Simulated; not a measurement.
# Br4, PBE: a self-consistent calculation at fixed positions

Program: an electronic-structure code (development build), plane waves with its own PAW datasets. The cell is a known structure type with other elements put in, at an estimated volume. It was generated, and needn't be a real material.

## Input

Lengths are in Å, energies in eV and positions fractional. Keys for the starting density, mixing and convergence are left out.

```yaml
crystal:
  lattice:
    - [3.275144, 2.343107, 0.0]
    - [3.275144, -2.343107, 0.0]
    - [0.0, 0.0, -8.549739]
  atoms:
    - { symbol: Br, position: [0.13, 0.87, 0.9] }
    - { symbol: Br, position: [0.37, 0.63, 0.4] }
    - { symbol: Br, position: [0.87, 0.13, 0.1] }
    - { symbol: Br, position: [0.63, 0.37, 0.6] }
kpoints:
  mp_grid: { grid: [5, 5, 2], shift: [0.5, 0.5, 0.0] }
magnetization:
  spin_polarized: false
scf:
  occupations: { method: fermi_dirac, width: 0.0464 }
  lower_state_search: "off"
hamiltonian:
  pseudopotentials: { kind: paw }
  xc: pbe
basis:
  ecutwfc: 420
```

## Result

- Free energy: -11131.5035 eV per cell, -2782.8759 eV per atom (its zero depends on the PAW datasets)
- Energy extrapolated to zero smearing: -11131.5035 eV per cell
- Valence electrons: 28
- k-points at the start of the run: 18
- Spin: not polarised

Electrons near each atom are the smooth valence density's integral over a sphere (radii in Å: Br 1.40). The spheres may overlap, only waves up to 11 Å⁻¹ are summed, and the values aren't ionic charges.

| Atom | Electrons |
|---|---|
| Br 1 | 6.25 |
| Br 2 | 6.25 |
| Br 3 | 6.25 |
| Br 4 | 6.25 |

Long-wave Fourier components of the smooth valence density, as its integral over the cell times exp(-iG·r), in electrons:

| h k l | d, Å | Re | Im |
|---|---|---|---|
| 0 0 2 | 4.275 | 5.55 | 0.00 |
| 0 1 1 | 3.481 | 7.73 | 0.00 |
| 0 1 -1 | 3.481 | 7.73 | 0.00 |
| 1 0 1 | 3.481 | 7.73 | 0.00 |
| 1 0 -1 | 3.481 | 7.73 | 0.00 |
| 1 1 0 | 3.275 | 12.6 | 0.00 |
| 0 1 2 | 2.845 | -7.05 | 0.00 |
| 0 1 -2 | 2.845 | 7.05 | 0.00 |
| 1 0 2 | 2.845 | 7.05 | 0.00 |
| 1 0 -2 | 2.845 | -7.05 | 0.00 |
| 1 1 2 | 2.600 | 2.63 | 0.00 |
| 1 1 -2 | 2.600 | 2.63 | 0.00 |
| 1 -1 0 | 2.343 | -0.22 | 0.00 |
| 0 1 3 | 2.282 | -1.60 | 0.00 |

This state isn't known to be the ground state.
